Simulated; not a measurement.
# AuCrS2, r2SCAN +U: a self-consistent calculation at fixed positions

Program: an electronic-structure code (development build), plane waves with its own PAW datasets. The cell is strained, with displaced atoms. It was generated, and needn't be a real material.

## Input

Lengths are in Å, energies in eV and positions fractional. Keys for the starting density, mixing and convergence are left out.

```yaml
crystal:
  lattice:
    - [1.783595, 3.063681, -0.024871]
    - [-1.801805, 3.074195, -0.036457]
    - [-1.771931, 0.955488, 7.179708]
  atoms:
    - { symbol: Au, position: [0.84313, 0.331099, 0.499793] }
    - { symbol: Cr, position: [0.325932, 0.343972, 0.999079] }
    - { symbol: S, position: [0.942772, 0.10974, 0.824106] }
    - { symbol: S, position: [0.717171, 0.570391, 0.16679] }
kpoints:
  mp_grid: { grid: [6, 6, 3], shift: [0.5, 0.0, 0.5] }
magnetization:
  spin_polarized: false
scf:
  occupations: { method: cold, width: 0.082 }
  lower_state_search: "off"
hamiltonian:
  pseudopotentials: { kind: paw }
  xc: r2scan
  hubbard:
    projectors: all-electron-ortho-atomic
    sites: [{ species: Cr, l: d, u: 3.78, j: 0.51 }]
basis:
  ecutwfc: 500
```

## Result

- Free energy: -18355.5272 eV per cell, -4588.8818 eV per atom (its zero depends on the PAW datasets)
- Energy extrapolated to zero smearing: -18355.5267 eV per cell
- Valence electrons: 45
- k-points at the start of the run: 54
- Spin: not polarised

Electrons near each atom are the smooth valence density's integral over a sphere (radii in Å: Au 1.40, Cr 1.40, S 1.32). The spheres may overlap, only waves up to 11 Å⁻¹ are summed, and the values aren't ionic charges.

| Atom | Electrons |
|---|---|
| Au 1 | 17.81 |
| Cr 2 | 13.43 |
| S 3 | 5.51 |
| S 4 | 5.51 |

Eigenvalues of the Hubbard occupation matrices (for one spin):

- Cr 2 3d: 0.08 0.22 0.39 0.72 0.97

Long-wave Fourier components of the smooth valence density, as its integral over the cell times exp(-iG·r), in electrons:

| h k l | d, Å | Re | Im |
|---|---|---|---|
| 0 0 1 | 7.194 | 0.41 | 0.20 |
| 0 0 2 | 3.597 | 20.1 | -0.06 |
| 0 1 1 | 3.065 | 2.84 | 6.31 |
| 1 0 0 | 3.055 | 4.18 | 5.07 |
| 1 1 0 | 3.046 | 2.80 | -5.76 |
| 0 1 0 | 2.995 | -11.2 | -18.4 |
| 1 0 -1 | 2.972 | -11.3 | -18.8 |
| 1 1 1 | 2.936 | -10.3 | 19.2 |
| 1 1 -1 | 2.691 | -7.12 | 13.4 |
| 1 0 1 | 2.675 | -7.92 | -13.0 |
| 0 1 2 | 2.672 | -7.96 | -13.1 |
| 0 1 -1 | 2.539 | -1.69 | -0.97 |
| 1 0 -2 | 2.517 | -0.23 | -1.98 |
| 1 1 2 | 2.478 | -1.31 | 1.30 |

This state isn't known to be the ground state.
